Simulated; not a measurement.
# O4K2Ru2, a composed functional: a self-consistent calculation at fixed positions

Program: an electronic-structure code (development build), plane waves with its own PAW datasets. The cell is a known structure type with other elements put in, at an estimated volume. It was generated, and needn't be a real material.

## Input

Lengths are in Å, energies in eV and positions fractional. Keys for the starting density, mixing and convergence are left out.

```yaml
crystal:
  lattice:
    - [3.880213, 0.0, 0.0]
    - [0.0, 3.880213, 0.0]
    - [0.0, 0.0, 8.051621]
  atoms:
    - { symbol: O, position: [0.75, 0.25, 0.0] }
    - { symbol: O, position: [0.25, 0.75, 0.0] }
    - { symbol: K, position: [0.25, 0.25, 0.6598] }
    - { symbol: K, position: [0.75, 0.75, 0.3402] }
    - { symbol: Ru, position: [0.25, 0.25, 0.0768] }
    - { symbol: Ru, position: [0.75, 0.75, 0.9232] }
    - { symbol: O, position: [0.25, 0.25, 0.3188] }
    - { symbol: O, position: [0.75, 0.75, 0.6812] }
kpoints:
  mp_grid: { grid: [5, 5, 3], shift: [0.5, 0.5, 0.5] }
magnetization:
  spin_polarized: false
scf:
  occupations: { method: fermi_dirac }
  lower_state_search: "off"
hamiltonian:
  pseudopotentials: { kind: paw }
  xc: { exchange: r2scan, correlation: pbesol }
basis:
  ecutwfc: 500
```

## Result

- Free energy: -17164.7131 eV per cell, -2145.5891 eV per atom (its zero depends on the PAW datasets)
- Energy extrapolated to zero smearing: -17164.6426 eV per cell
- Valence electrons: 74
- k-points at the start of the run: 12
- Spin: not polarised

Electrons near each atom are the smooth valence density's integral over a sphere (radii in Å: O 0.95, K 1.40, Ru 1.40). The spheres may overlap, only waves up to 11 Å⁻¹ are summed, and the values aren't ionic charges.

| Atom | Electrons |
|---|---|
| O 1 | 5.81 |
| O 2 | 5.81 |
| K 3 | 7.88 |
| K 4 | 7.88 |
| Ru 5 | 15.53 |
| Ru 6 | 15.53 |
| O 7 | 5.62 |
| O 8 | 5.62 |

Long-wave Fourier components of the smooth valence density, as its integral over the cell times exp(-iG·r), in electrons:

| h k l | d, Å | Re | Im |
|---|---|---|---|
| 0 0 1 | 8.052 | 23.9 | 0.00 |
| 0 0 2 | 4.026 | 11.4 | 0.00 |
| 0 1 1 | 3.495 | -9.45 | 0.00 |
| 0 1 -1 | 3.495 | 9.45 | 0.00 |
| 1 0 1 | 3.495 | -9.45 | 0.00 |
| 1 0 -1 | 3.495 | 9.45 | 0.00 |
| 0 1 2 | 2.794 | -16.8 | 0.00 |
| 0 1 -2 | 2.794 | 16.8 | 0.00 |
| 1 0 2 | 2.794 | -16.8 | 0.00 |
| 1 0 -2 | 2.794 | 16.8 | 0.00 |
| 1 1 0 | 2.744 | -26.9 | 0.00 |
| 1 -1 0 | 2.744 | 26.9 | 0.00 |
| 0 0 3 | 2.684 | 27.7 | 0.00 |
| 1 1 1 | 2.597 | 1.38 | 0.00 |

This state isn't known to be the ground state.
